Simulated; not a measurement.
# Cu3O7TbEu2, r2SCAN: a self-consistent calculation at fixed positions

Program: an electronic-structure code (development build), plane waves with its own PAW datasets. The cell is a known structure type with other elements put in, at an estimated volume. It was generated, and needn't be a real material.

## Input

Lengths are in Å, energies in eV and positions fractional. Keys for the starting density, mixing and convergence are left out.

```yaml
crystal:
  lattice:
    - [3.777645, 0.0, 0.0]
    - [0.0, 3.832593, 0.0]
    - [0.0, 0.0, 11.513478]
  atoms:
    - { symbol: Cu, position: [0.0, 0.0, 0.0] }
    - { symbol: O, position: [0.0, 0.5, 0.0] }
    - { symbol: Tb, position: [0.5, 0.5, 0.5] }
    - { symbol: O, position: [0.5, 0.0, 0.361] }
    - { symbol: O, position: [0.5, 0.0, 0.639] }
    - { symbol: O, position: [0.0, 0.5, 0.357] }
    - { symbol: O, position: [0.0, 0.5, 0.643] }
    - { symbol: Cu, position: [0.0, 0.0, 0.35] }
    - { symbol: Cu, position: [0.0, 0.0, 0.65] }
    - { symbol: O, position: [0.0, 0.0, 0.166] }
    - { symbol: O, position: [0.0, 0.0, 0.834] }
    - { symbol: Eu, position: [0.5, 0.5, 0.1824] }
    - { symbol: Eu, position: [0.5, 0.5, 0.8176] }
kpoints:
  mp_grid: { grid: [5, 5, 2], shift: [0.0, 0.0, 0.5] }
magnetization:
  spin_polarized: false
scf:
  occupations: { method: fermi_dirac, width: 0.0405 }
hamiltonian:
  pseudopotentials: { kind: paw }
  xc: r2scan
basis:
  ecutwfc: 500
```

## Result

- Free energy: -51380.1408 eV per cell, -3952.3185 eV per atom (its zero depends on the PAW datasets)
- Energy extrapolated to zero smearing: -51380.0914 eV per cell
- Valence electrons: 152
- k-points at the start of the run: 25 (the crystal's symmetry wasn't imposed)
- Spin: not polarised

Electrons near each atom are the smooth valence density's integral over a sphere (radii in Å: Cu 1.40, O 0.95, Tb 1.40, Eu 1.40). The spheres may overlap, only waves up to 11 Å⁻¹ are summed, and the values aren't ionic charges.

| Atom | Electrons |
|---|---|
| Cu 1 | 19.32 |
| O 2 | 5.65 |
| Tb 3 | 16.75 |
| O 4 | 5.73 |
| O 5 | 5.73 |
| O 6 | 5.72 |
| O 7 | 5.72 |
| Cu 8 | 19.51 |
| Cu 9 | 19.51 |
| O 10 | 5.66 |
| O 11 | 5.66 |
| Eu 12 | 14.49 |
| Eu 13 | 14.49 |

Long-wave Fourier components of the smooth valence density, as its integral over the cell times exp(-iG·r), in electrons:

| h k l | d, Å | Re | Im |
|---|---|---|---|
| 0 0 1 | 11.514 | -11.2 | 0.00 |
| 0 0 2 | 5.757 | -0.23 | 0.00 |
| 0 0 3 | 3.838 | 23.4 | 0.00 |
| 0 1 0 | 3.833 | 16.1 | 0.00 |
| 1 0 0 | 3.778 | 26.5 | 0.00 |
| 0 1 1 | 3.636 | 1.08 | 0.00 |
| 0 1 -1 | 3.636 | 1.08 | 0.00 |
| 1 0 1 | 3.589 | 11.6 | 0.00 |
| 1 0 -1 | 3.589 | 11.6 | 0.00 |
| 0 1 2 | 3.190 | -1.94 | 0.00 |
| 0 1 -2 | 3.190 | -1.94 | 0.00 |
| 1 0 2 | 3.158 | 6.49 | 0.00 |
| 1 0 -2 | 3.158 | 6.49 | 0.00 |
| 0 0 4 | 2.878 | -16.3 | 0.00 |

This state isn't known to be the ground state.
